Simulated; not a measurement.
# Li3Sb, PBEsol: a self-consistent calculation at fixed positions

Program: an electronic-structure code (development build), plane waves with its own PAW datasets. The cell matches entry 1011380 of the Crystallography Open Database, at 1.010 times its volume per atom.

## Input

Lengths are in Å, energies in eV and positions fractional. Keys for the starting density, mixing and convergence are left out.

```yaml
crystal:
  lattice:
    - [0.0, 3.289929, 3.289929]
    - [3.289929, 0.0, 3.289929]
    - [3.289929, 3.289929, 0.0]
  atoms:
    - { symbol: Li, position: [0.25, 0.25, 0.25] }
    - { symbol: Li, position: [0.75, 0.75, 0.75] }
    - { symbol: Sb, position: [0.0, 0.0, 0.0] }
    - { symbol: Li, position: [0.5, 0.5, 0.5] }
kpoints:
  mp_grid: { grid: [5, 5, 5], shift: [0.0, 0.0, 0.0] }
magnetization:
  spin_polarized: false
scf:
  occupations: { method: fermi_dirac }
  lower_state_search: "off"
hamiltonian:
  pseudopotentials: { kind: paw }
  xc: pbesol
basis:
  ecutwfc: 420
```

## Result

- Free energy: -7019.6699 eV per cell, -1754.9175 eV per atom (its zero depends on the PAW datasets)
- Energy extrapolated to zero smearing: -7019.6693 eV per cell
- Valence electrons: 24
- k-points at the start of the run: 10
- Spin: not polarised

Electrons near each atom are the smooth valence density's integral over a sphere (radii in Å: Li 1.40, Sb 1.40). The spheres may overlap, only waves up to 11 Å⁻¹ are summed, and the values aren't ionic charges.

| Atom | Electrons |
|---|---|
| Li 1 | 2.72 |
| Li 2 | 2.72 |
| Sb 3 | 13.21 |
| Li 4 | 2.49 |

Long-wave Fourier components of the smooth valence density, as its integral over the cell times exp(-iG·r), in electrons:

| h k l | d, Å | Re | Im |
|---|---|---|---|
| 0 1 0 | 3.799 | 8.59 | 0.00 |
| 1 0 0 | 3.799 | 8.59 | 0.00 |
| 0 0 1 | 3.799 | 8.59 | 0.00 |
| 1 1 1 | 3.799 | 8.59 | 0.00 |
| 0 1 1 | 3.290 | 7.60 | 0.00 |
| 1 0 1 | 3.290 | 7.60 | 0.00 |
| 1 1 0 | 3.290 | 7.60 | 0.00 |
| 1 -1 0 | 2.326 | 11.7 | 0.00 |
| 0 1 -1 | 2.326 | 11.7 | 0.00 |
| 1 0 -1 | 2.326 | 11.7 | 0.00 |
| 1 1 2 | 2.326 | 11.7 | 0.00 |
| 1 2 1 | 2.326 | 11.7 | 0.00 |
| 2 1 1 | 2.326 | 11.7 | 0.00 |
| 0 2 1 | 1.984 | 4.23 | 0.00 |

This state isn't known to be the ground state.
